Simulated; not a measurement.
# ScPt, a composed functional: a self-consistent calculation at fixed positions

Program: an electronic-structure code (development build), plane waves with its own PAW datasets. The cell is a known structure type with other elements put in, then strained and with its atoms displaced. It was generated, and needn't be a real material.

## Input

Lengths are in Å, energies in eV and positions fractional. Keys for the starting density, mixing and convergence are left out.

```yaml
crystal:
  lattice:
    - [3.338353, -0.001504, 0.003505]
    - [-0.001504, 3.334211, 0.001075]
    - [0.003505, 0.001075, 3.340033]
  atoms:
    - { symbol: Sc, position: [0.510634, 0.51769, 0.517079] }
    - { symbol: Pt, position: [0.97353, 0.034684, 0.036913] }
kpoints:
  mp_grid: { grid: [5, 5, 5], shift: [0.5, 0.5, 0.5] }
magnetization:
  spin_polarized: false
scf:
  occupations: { method: fermi_dirac }
  lower_state_search: "off"
hamiltonian:
  pseudopotentials: { kind: paw }
  xc: { exchange: pbe, correlation: pbe }
basis:
  ecutwfc: 420
```

## Result

- Free energy: -14661.3405 eV per cell, -7330.6703 eV per atom (its zero depends on the PAW datasets)
- Energy extrapolated to zero smearing: -14661.3374 eV per cell
- Valence electrons: 29
- k-points at the start of the run: 63
- Spin: not polarised

Electrons near each atom are the smooth valence density's integral over a sphere (radii in Å: Sc 1.40, Pt 1.40). The spheres may overlap, only waves up to 11 Å⁻¹ are summed, and the values aren't ionic charges.

| Atom | Electrons |
|---|---|
| Sc 1 | 9.57 |
| Pt 2 | 16.98 |

Long-wave Fourier components of the smooth valence density, as its integral over the cell times exp(-iG·r), in electrons:

| h k l | d, Å | Re | Im |
|---|---|---|---|
| 0 0 1 | 3.340 | 4.80 | -2.03 |
| 1 0 0 | 3.338 | 4.93 | 2.47 |
| 0 1 0 | 3.334 | 4.84 | -1.83 |
| 1 0 1 | 2.364 | 13.1 | -1.40 |
| 0 1 1 | 2.361 | 12.2 | -4.65 |
| 1 -1 0 | 2.360 | 12.6 | 3.31 |
| 0 1 -1 | 2.359 | 13.2 | 0.10 |
| 1 0 -1 | 2.359 | 12.5 | 3.39 |
| 1 1 0 | 2.358 | 13.1 | -1.30 |
| 1 -1 1 | 1.928 | 1.94 | 1.13 |
| 1 1 1 | 1.928 | 1.92 | -0.55 |
| 1 -1 -1 | 1.927 | 0.96 | 2.80 |
| 1 1 -1 | 1.925 | 1.91 | 1.32 |
| 0 0 2 | 1.670 | 6.85 | -2.61 |

This state isn't known to be the ground state.
